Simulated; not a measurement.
# NaVSe3, a composed functional: a self-consistent calculation at fixed positions

Program: an electronic-structure code (development build), plane waves with its own PAW datasets. The cell is a known structure type with other elements put in, then strained and with its atoms displaced. It was generated, and needn't be a real material.

## Input

Lengths are in Å, energies in eV and positions fractional. Keys for the starting density, mixing and convergence are left out.

```yaml
crystal:
  lattice:
    - [4.755134, -0.023574, -0.018547]
    - [-0.023574, 4.688104, 0.014156]
    - [-0.018547, 0.014156, 4.660047]
  atoms:
    - { symbol: Na, position: [0.043857, 0.014578, 0.995418] }
    - { symbol: V, position: [0.481954, 0.512256, 0.490722] }
    - { symbol: Se, position: [0.515215, 0.489715, 0.99935] }
    - { symbol: Se, position: [0.009337, 0.496778, 0.453958] }
    - { symbol: Se, position: [0.554666, 0.001441, 0.504629] }
kpoints:
  mp_grid: { grid: [2, 2, 2], shift: [0, 0, 0] }
magnetization:
  spin_polarized: false
scf:
  occupations: { method: fermi_dirac }
hamiltonian:
  pseudopotentials: { kind: paw }
  xc: { preset: r2scan0, exx: 0.064 }
basis:
  ecutwfc: 500
```

## Result

The hybrid ran on the mesh above. Its free energy and density were then corrected to a 4×4×4 mesh, by adding the change that an r2SCAN run showed between the two meshes.

- Free energy: -20841.3867 eV per cell, -4168.2773 eV per atom (its zero depends on the PAW datasets)
- Valence electrons: 70
- k-points at the start of the run: 8
- Spin: not polarised

Electrons near each atom are the smooth valence density's integral over a sphere (radii in Å: Na 1.40, V 1.40, Se 1.40). The spheres may overlap, only waves up to 11 Å⁻¹ are summed, and the values aren't ionic charges.

| Atom | Electrons |
|---|---|
| Na 1 | 8.14 |
| V 2 | 12.68 |
| Se 3 | 15.21 |
| Se 4 | 15.19 |
| Se 5 | 15.18 |

Long-wave Fourier components of the smooth valence density, as its integral over the cell times exp(-iG·r), in electrons:

| h k l | d, Å | Re | Im |
|---|---|---|---|
| 1 0 0 | 4.755 | -15.8 | 1.72 |
| 0 1 0 | 4.688 | -16.3 | -1.14 |
| 0 0 1 | 4.660 | -15.7 | -3.77 |
| 1 -1 0 | 3.355 | 4.37 | 3.39 |
| 1 0 -1 | 3.341 | 3.99 | 0.01 |
| 1 1 0 | 3.322 | 4.35 | 1.97 |
| 1 0 1 | 3.315 | 3.30 | -5.91 |
| 0 1 1 | 3.315 | 3.55 | 2.54 |
| 0 1 -1 | 3.295 | 3.55 | -6.03 |
| 1 -1 -1 | 2.736 | 28.0 | -10.8 |
| 1 -1 1 | 2.710 | 28.3 | -6.01 |
| 1 1 -1 | 2.706 | 27.6 | -9.15 |
| 1 1 1 | 2.703 | 27.7 | -4.40 |
| 2 0 0 | 2.377 | 36.8 | -10.2 |

This state isn't known to be the ground state.
